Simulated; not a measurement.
# LiRhF6, LDA with spin-orbit coupling: a self-consistent calculation at fixed positions

Program: an electronic-structure code (development build), plane waves with its own PAW datasets. The cell is strained, with displaced atoms. It was generated, and needn't be a real material.

## Input

Lengths are in Å, energies in eV and positions fractional. Keys for the starting density, mixing and convergence are left out.

```yaml
crystal:
  lattice:
    - [2.597501, 4.354257, -0.026904]
    - [-2.55827, 4.331607, -0.033642]
    - [-0.007011, -2.926758, 4.689488]
  atoms:
    - { symbol: Li, position: [0.459, 0.551626, 0.484329] }
    - { symbol: Rh, position: [0.985523, 0.988528, 0.991249], spin: 1, spin_axis: [-0.00127, -0.52946, 0.84834] }
    - { symbol: F, position: [0.244873, 0.853708, 0.767873] }
    - { symbol: F, position: [0.619365, 0.254633, 0.764116] }
    - { symbol: F, position: [0.882744, 0.624353, 0.756729] }
    - { symbol: F, position: [0.778757, 0.118018, 0.2465] }
    - { symbol: F, position: [0.368822, 0.755559, 0.250702] }
    - { symbol: F, position: [0.127175, 0.332413, 0.217678] }
kpoints:
  mp_grid: { grid: [4, 4, 4], shift: [0.0, 0.0, 0.5] }
magnetization:
  noncollinear: true
  spin_orbit: true
scf:
  occupations: { method: cold, width: 0.0402 }
hamiltonian:
  pseudopotentials: { kind: paw_fr }
  xc: lda
basis:
  ecutwfc: 420
```

## Result

- Free energy: -11241.7136 eV per cell, -1405.2142 eV per atom (its zero depends on the PAW datasets)
- Energy extrapolated to zero smearing: -11241.7140 eV per cell
- Valence electrons: 62
- k-points at the start of the run: 64
- Spin: spinor wavefunctions
- Total spin moment of the cell: about (1.5, -0.2, 1.2) μB

Electrons near each atom are the smooth valence density's integral over a sphere (radii in Å: Li 1.40, Rh 1.40, F 0.96). The spheres may overlap, only waves up to 11 Å⁻¹ are summed, and the values aren't ionic charges. The spin moments are the program's own, under a smooth weight round each atom that overlaps its neighbours', so an atom can show some of a neighbour's spin and they needn't add up to the total.

| Atom | Electrons | Spin moment (x, y, z), μB |
|---|---|---|
| Li 1 | 3.59 | 0.02, 0.00, 0.01 |
| Rh 2 | 17.13 | 0.78, -0.09, 0.66 |
| F 3 | 6.65 | 0.15, -0.02, 0.13 |
| F 4 | 6.59 | 0.13, -0.01, 0.11 |
| F 5 | 6.66 | 0.18, -0.02, 0.16 |
| F 6 | 6.65 | 0.19, -0.02, 0.16 |
| F 7 | 6.63 | 0.08, -0.01, 0.07 |
| F 8 | 6.66 | 0.17, -0.02, 0.15 |

Long-wave Fourier components of the smooth valence density, as the integral over the cell of the density times exp(-iG·r), in electrons:

| h k l | d, Å | Re | Im |
|---|---|---|---|
| 0 0 1 | 4.669 | 14.0 | 0.56 |
| 1 0 0 | 4.236 | 12.0 | -0.15 |
| 0 1 0 | 4.200 | 11.5 | 1.35 |
| 1 1 -1 | 4.164 | 13.3 | 1.79 |
| 1 0 -1 | 3.764 | 19.5 | 0.73 |
| 0 1 -1 | 3.751 | 19.5 | 0.87 |
| 1 1 0 | 3.668 | 19.9 | 0.70 |
| 1 0 1 | 2.746 | 7.49 | 0.61 |
| 1 1 -2 | 2.744 | 5.84 | -2.10 |
| 0 1 1 | 2.732 | 5.64 | -2.20 |
| 1 -1 0 | 2.578 | -1.86 | 1.52 |
| 2 1 -1 | 2.534 | -5.27 | 2.04 |
| 1 2 -1 | 2.515 | -1.61 | -0.24 |
| 1 0 -2 | 2.376 | 6.62 | 1.59 |

This state isn't known to be the ground state.
